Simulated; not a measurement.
# Mo2C3Y2, HSE06: a self-consistent calculation at fixed positions

Program: an electronic-structure code (development build), plane waves with its own PAW datasets. The cell is a known structure type with other elements put in, then strained and with its atoms displaced. It was generated, and needn't be a real material.

## Input

Lengths are in Å, energies in eV and positions fractional. Keys for the starting density, mixing and convergence are left out.

```yaml
crystal:
  lattice:
    - [-0.016118, 3.280373, 0.013306]
    - [5.765536, -1.66834, -0.047468]
    - [2.07519, -0.03109, -5.261786]
  atoms:
    - { symbol: Mo, position: [0.139071, 0.285272, 0.675701] }
    - { symbol: Mo, position: [0.90695, 0.72458, 0.316066] }
    - { symbol: C, position: [0.012338, 0.011128, 0.983894] }
    - { symbol: "Y", position: [0.400482, 0.759742, 0.812146] }
    - { symbol: "Y", position: [0.624167, 0.230843, 0.15861] }
    - { symbol: C, position: [0.753534, 0.496965, 0.739278] }
    - { symbol: C, position: [0.211091, 0.511554, 0.262936] }
kpoints:
  mp_grid: { grid: [4, 2, 2], shift: [0, 0, 0] }
magnetization:
  spin_polarized: false
scf:
  occupations: { method: cold, width: 0.0257 }
hamiltonian:
  pseudopotentials: { kind: paw }
  xc: hse06
basis:
  ecutwfc: 420
```

## Result

The hybrid ran on the mesh above. Its free energy and density were then corrected to a 6×4×4 mesh, by adding the change that a PBE run showed between the two meshes.

- Free energy: -18372.4222 eV per cell, -2624.6317 eV per atom (its zero depends on the PAW datasets)
- Valence electrons: 62
- k-points at the start of the run: 12
- Spin: not polarised

Electrons near each atom are the smooth valence density's integral over a sphere (radii in Å: Mo 1.40, C 1.06, Y 1.40). The spheres may overlap, only waves up to 11 Å⁻¹ are summed, and the values aren't ionic charges.

| Atom | Electrons |
|---|---|
| Mo 1 | 13.14 |
| Mo 2 | 13.06 |
| C 3 | 4.13 |
| Y 4 | 9.13 |
| Y 5 | 9.16 |
| C 6 | 3.94 |
| C 7 | 3.94 |

Long-wave Fourier components of the smooth valence density, as its integral over the cell times exp(-iG·r), in electrons:

| h k l | d, Å | Re | Im |
|---|---|---|---|
| 0 1 0 | 5.341 | -6.21 | 0.13 |
| 0 0 1 | 5.247 | 1.03 | 0.83 |
| 0 1 1 | 4.728 | 11.8 | -1.68 |
| 0 1 -1 | 3.194 | -0.14 | -0.33 |
| 1 -1 0 | 3.141 | 1.93 | -0.29 |
| 1 0 0 | 3.130 | 6.63 | -1.22 |
| 0 2 1 | 2.849 | -3.63 | -1.01 |
| 1 -1 -1 | 2.846 | 8.79 | -2.62 |
| 1 0 1 | 2.817 | 3.95 | -0.81 |
| 0 1 2 | 2.805 | -10.6 | -1.85 |
| 0 2 0 | 2.671 | -15.1 | -0.32 |
| 0 0 2 | 2.623 | -15.4 | -0.81 |
| 1 0 -1 | 2.575 | -13.7 | 3.50 |
| 1 -1 1 | 2.566 | -15.1 | 2.00 |

This state isn't known to be the ground state.
